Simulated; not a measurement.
# PbF3Cs, PBE: a self-consistent calculation at fixed positions

Program: an electronic-structure code (development build), plane waves with its own PAW datasets. The cell is strained, with displaced atoms. It was generated, and needn't be a real material.

## Input

Lengths are in Å, energies in eV and positions fractional. Keys for the starting density, mixing and convergence are left out.

```yaml
crystal:
  lattice:
    - [4.789074, -0.052593, -0.025308]
    - [-0.052593, 4.813806, -0.032373]
    - [-0.025308, -0.032373, 4.786927]
  atoms:
    - { symbol: Pb, position: [0.017489, 0.031954, 0.019071] }
    - { symbol: F, position: [0.492581, 0.987017, 0.011766] }
    - { symbol: F, position: [0.952897, 0.503516, 0.964136] }
    - { symbol: F, position: [0.001844, 0.994629, 0.535205] }
    - { symbol: Cs, position: [0.491327, 0.470989, 0.540943] }
kpoints:
  mp_grid: { grid: [4, 4, 4], shift: [0.0, 0.5, 0.0] }
magnetization:
  spin_polarized: false
scf:
  occupations: { method: fermi_dirac }
  lower_state_search: "off"
hamiltonian:
  pseudopotentials: { kind: paw }
  xc: pbe
basis:
  ecutwfc: 420
```

## Result

- Free energy: -20006.3015 eV per cell, -4001.2603 eV per atom (its zero depends on the PAW datasets)
- Energy extrapolated to zero smearing: -20006.3015 eV per cell
- Valence electrons: 44
- k-points at the start of the run: 32
- Spin: not polarised

Electrons near each atom are the smooth valence density's integral over a sphere (radii in Å: Pb 1.40, F 0.96, Cs 1.40). The spheres may overlap, only waves up to 11 Å⁻¹ are summed, and the values aren't ionic charges.

| Atom | Electrons |
|---|---|
| Pb 1 | 11.87 |
| F 2 | 6.68 |
| F 3 | 6.67 |
| F 4 | 6.68 |
| Cs 5 | 6.69 |

Long-wave Fourier components of the smooth valence density, as the integral over the cell of the density times exp(-iG·r), in electrons:

| h k l | d, Å | Re | Im |
|---|---|---|---|
| 0 1 0 | 4.813 | 11.2 | -2.19 |
| 1 0 0 | 4.788 | 11.0 | 0.09 |
| 0 0 1 | 4.786 | 11.4 | 2.56 |
| 1 -1 0 | 3.432 | 6.55 | -1.63 |
| 0 1 -1 | 3.417 | 6.19 | 1.85 |
| 1 0 -1 | 3.404 | 6.21 | -0.24 |
| 0 1 1 | 3.371 | 5.92 | -2.97 |
| 1 0 1 | 3.367 | 5.22 | 1.80 |
| 1 1 0 | 3.357 | 5.87 | -3.87 |
| 1 -1 1 | 2.792 | -10.4 | -0.05 |
| 1 -1 -1 | 2.787 | -11.6 | -0.47 |
| 1 1 -1 | 2.771 | -11.0 | -5.06 |
| 1 1 1 | 2.727 | -11.2 | -4.57 |
| 0 2 0 | 2.406 | 21.1 | -0.82 |

This state isn't known to be the ground state.
